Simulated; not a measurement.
# Ge2Ti2Na4N8, a composed functional: a self-consistent calculation at fixed positions

Program: an electronic-structure code (development build), plane waves with its own PAW datasets. The cell is a known structure type with other elements put in, at an estimated volume. It was generated, and needn't be a real material.

## Input

Lengths are in Å, energies in eV and positions fractional. Keys for the starting density, mixing and convergence are left out.

```yaml
crystal:
  lattice:
    - [7.131854, 0.0, 0.0]
    - [0.0, 5.565009, 0.0]
    - [0.006121, 0.0, 5.311778]
  atoms:
    - { symbol: Ge, position: [0.2471, 0.68457, 0.0045] }
    - { symbol: Ge, position: [0.7471, 0.31543, 0.5045] }
    - { symbol: Ti, position: [0.0, 0.18611, 0.0] }
    - { symbol: Ti, position: [0.5, 0.81389, 0.5] }
    - { symbol: Na, position: [0.2504, 0.3202, 0.4891] }
    - { symbol: Na, position: [0.7504, 0.6798, 0.9891] }
    - { symbol: Na, position: [0.9953, 0.8197, 0.4915] }
    - { symbol: Na, position: [0.4953, 0.1803, 0.9915] }
    - { symbol: "N", position: [0.222, 0.3841, 0.9235] }
    - { symbol: "N", position: [0.722, 0.6159, 0.4235] }
    - { symbol: "N", position: [0.2741, 0.7067, 0.33] }
    - { symbol: "N", position: [0.7741, 0.2933, 0.83] }
    - { symbol: "N", position: [0.0473, 0.8465, 0.9205] }
    - { symbol: "N", position: [0.5473, 0.1535, 0.4205] }
    - { symbol: "N", position: [0.4515, 0.7933, 0.8629] }
    - { symbol: "N", position: [0.9515, 0.2067, 0.3629] }
kpoints:
  mp_grid: { grid: [3, 3, 4], shift: [0.5, 0.0, 0.0] }
magnetization:
  spin_polarized: false
scf:
  occupations: { method: fermi_dirac }
  lower_state_search: "off"
hamiltonian:
  pseudopotentials: { kind: paw }
  xc: { exchange: r2scan, correlation: pbe }
basis:
  ecutwfc: 500
```

## Result

- Free energy: -22649.5173 eV per cell, -1415.5948 eV per atom (its zero depends on the PAW datasets)
- Energy extrapolated to zero smearing: -22649.3063 eV per cell
- Valence electrons: 128
- k-points at the start of the run: 14
- Spin: not polarised

Electrons near each atom are the smooth valence density's integral over a sphere (radii in Å: Ge 1.40, Ti 1.40, Na 1.40, N 1.02). The spheres may overlap, only waves up to 11 Å⁻¹ are summed, and the values aren't ionic charges.

| Atom | Electrons |
|---|---|
| Ge 1 | 15.28 |
| Ge 2 | 15.28 |
| Ti 3 | 11.62 |
| Ti 4 | 11.62 |
| Na 5 | 8.50 |
| Na 6 | 8.50 |
| Na 7 | 8.59 |
| Na 8 | 8.59 |
| N 9 | 5.00 |
| N 10 | 5.00 |
| N 11 | 5.01 |
| N 12 | 5.01 |
| N 13 | 4.98 |
| N 14 | 4.98 |
| N 15 | 4.99 |
| N 16 | 4.99 |

Long-wave Fourier components of the smooth valence density, as its integral over the cell times exp(-iG·r), in electrons:

| h k l | d, Å | Re | Im |
|---|---|---|---|
| 0 1 0 | 5.565 | -3.59 | 0.00 |
| 1 1 0 | 4.387 | 13.7 | -5.95 |
| 1 -1 0 | 4.387 | -13.7 | 5.95 |
| 1 0 1 | 4.262 | 5.10 | -16.3 |
| 1 0 -1 | 4.258 | 9.09 | -13.7 |
| 0 1 1 | 3.842 | 0.61 | 6.35 |
| 0 1 -1 | 3.842 | -0.61 | 6.35 |
| 2 0 0 | 3.566 | -6.41 | -0.12 |
| 1 1 1 | 3.384 | 2.31 | 3.86 |
| 1 -1 1 | 3.384 | 2.31 | 3.86 |
| 1 1 -1 | 3.381 | 0.44 | 5.00 |
| 1 -1 -1 | 3.381 | 0.44 | 5.00 |
| 2 1 0 | 3.002 | 36.4 | 0.73 |
| 2 -1 0 | 3.002 | 36.4 | 0.73 |

This state isn't known to be the ground state.
